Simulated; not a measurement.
# SrS, PBE: a self-consistent calculation at fixed positions

Program: an electronic-structure code (development build), plane waves with its own PAW datasets. The cell is a known structure type with other elements put in, at an estimated volume. It was generated, and needn't be a real material.

## Input

Lengths are in Å, energies in eV and positions fractional. Keys for the starting density, mixing and convergence are left out.

```yaml
crystal:
  lattice:
    - [0.0, 2.941888, 2.941888]
    - [2.941888, 0.0, 2.941888]
    - [2.941888, 2.941888, 0.0]
  atoms:
    - { symbol: Sr, position: [0.0, 0.0, 0.0] }
    - { symbol: S, position: [0.5, 0.5, 0.5] }
kpoints:
  mp_grid: { grid: [5, 5, 5], shift: [0.0, 0.0, 0.0] }
magnetization:
  spin_polarized: false
scf:
  occupations: { method: gaussian, width: 0.0177 }
  lower_state_search: "off"
hamiltonian:
  pseudopotentials: { kind: paw }
  xc: pbe
basis:
  ecutwfc: 420
```

## Result

- Free energy: -4450.5449 eV per cell, -2225.2724 eV per atom (its zero depends on the PAW datasets)
- Energy extrapolated to zero smearing: -4450.5449 eV per cell
- Valence electrons: 16
- k-points at the start of the run: 10
- Spin: not polarised

Electrons near each atom are the smooth valence density's integral over a sphere (radii in Å: Sr 1.40, S 1.32). The spheres may overlap, only waves up to 11 Å⁻¹ are summed, and the values aren't ionic charges.

| Atom | Electrons |
|---|---|
| Sr 1 | 8.09 |
| S 2 | 5.42 |

Long-wave Fourier components of the smooth valence density, as its integral over the cell times exp(-iG·r), in electrons:

| h k l | d, Å | Re | Im |
|---|---|---|---|
| 0 0 1 | 3.397 | 2.02 | 0.00 |
| 0 1 0 | 3.397 | 2.02 | 0.00 |
| 1 0 0 | 3.397 | 2.02 | 0.00 |
| 1 1 1 | 3.397 | 2.02 | 0.00 |
| 0 1 1 | 2.942 | 7.19 | 0.00 |
| 1 0 1 | 2.942 | 7.19 | 0.00 |
| 1 1 0 | 2.942 | 7.19 | 0.00 |
| 0 1 -1 | 2.080 | 3.46 | 0.00 |
| 1 0 -1 | 2.080 | 3.46 | 0.00 |
| 1 1 2 | 2.080 | 3.46 | 0.00 |
| 1 2 1 | 2.080 | 3.46 | 0.00 |
| 1 -1 0 | 2.080 | 3.46 | 0.00 |
| 2 1 1 | 2.080 | 3.46 | 0.00 |
| 0 1 2 | 1.774 | 1.32 | 0.00 |

This state isn't known to be the ground state.
